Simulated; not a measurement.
# Sn12Cd2, r2SCAN: a self-consistent calculation at fixed positions

Program: an electronic-structure code (development build), plane waves with its own PAW datasets. The cell is a known structure type with other elements put in, at an estimated volume. It was generated, and needn't be a real material.

## Input

Lengths are in Å, energies in eV and positions fractional. Keys for the starting density, mixing and convergence are left out.

```yaml
crystal:
  lattice:
    - [6.549301, 0.0, 0.0]
    - [0.0, 6.549301, 0.0]
    - [0.0, 0.0, 8.395494]
  atoms:
    - { symbol: Sn, position: [0.0, 0.0, 0.167] }
    - { symbol: Sn, position: [0.0, 0.0, 0.833] }
    - { symbol: Sn, position: [0.5, 0.5, 0.833] }
    - { symbol: Sn, position: [0.5, 0.5, 0.167] }
    - { symbol: Sn, position: [0.187, 0.687, 0.35] }
    - { symbol: Sn, position: [0.313, 0.187, 0.35] }
    - { symbol: Sn, position: [0.813, 0.313, 0.35] }
    - { symbol: Sn, position: [0.687, 0.813, 0.35] }
    - { symbol: Sn, position: [0.187, 0.313, 0.65] }
    - { symbol: Sn, position: [0.313, 0.813, 0.65] }
    - { symbol: Sn, position: [0.813, 0.687, 0.65] }
    - { symbol: Sn, position: [0.687, 0.187, 0.65] }
    - { symbol: Cd, position: [0.0, 0.5, 0.0] }
    - { symbol: Cd, position: [0.5, 0.0, 0.0] }
kpoints:
  mp_grid: { grid: [3, 3, 2], shift: [0.0, 0.0, 0.0] }
magnetization:
  spin_polarized: false
scf:
  occupations: { method: fermi_dirac, width: 0.0173 }
  lower_state_search: "off"
hamiltonian:
  pseudopotentials: { kind: paw }
  xc: r2scan
basis:
  ecutwfc: 500
```

## Result

- Free energy: -88993.8751 eV per cell, -6356.7054 eV per atom (its zero depends on the PAW datasets)
- Energy extrapolated to zero smearing: -88993.8673 eV per cell
- Valence electrons: 208
- k-points at the start of the run: 6
- Spin: not polarised

Electrons near each atom are the smooth valence density's integral over a sphere (radii in Å: Sn 1.40, Cd 1.40). The spheres may overlap, only waves up to 11 Å⁻¹ are summed, and the values aren't ionic charges.

| Atom | Electrons |
|---|---|
| Sn 1 | 12.38 |
| Sn 2 | 12.38 |
| Sn 3 | 12.38 |
| Sn 4 | 12.38 |
| Sn 5 | 12.30 |
| Sn 6 | 12.30 |
| Sn 7 | 12.30 |
| Sn 8 | 12.30 |
| Sn 9 | 12.30 |
| Sn 10 | 12.30 |
| Sn 11 | 12.30 |
| Sn 12 | 12.30 |
| Cd 13 | 18.66 |
| Cd 14 | 18.66 |

Long-wave Fourier components of the smooth valence density, as its integral over the cell times exp(-iG·r), in electrons:

| h k l | d, Å | Re | Im |
|---|---|---|---|
| 0 0 1 | 8.396 | 2.90 | 0.00 |
| 1 1 0 | 4.631 | -3.01 | 0.00 |
| 1 -1 0 | 4.631 | -3.01 | 0.00 |
| 0 0 2 | 4.198 | -13.9 | 0.00 |
| 1 1 1 | 4.055 | -4.43 | 0.00 |
| 1 1 -1 | 4.055 | -4.43 | 0.00 |
| 1 -1 1 | 4.055 | -4.43 | 0.00 |
| 1 -1 -1 | 4.055 | -4.43 | 0.00 |
| 0 2 0 | 3.275 | 14.3 | 0.00 |
| 2 0 0 | 3.275 | 14.3 | 0.00 |
| 1 1 2 | 3.110 | -41.6 | 0.00 |
| 1 1 -2 | 3.110 | -41.6 | 0.00 |
| 1 -1 2 | 3.110 | -41.6 | 0.00 |
| 1 -1 -2 | 3.110 | -41.6 | 0.00 |

This state isn't known to be the ground state.
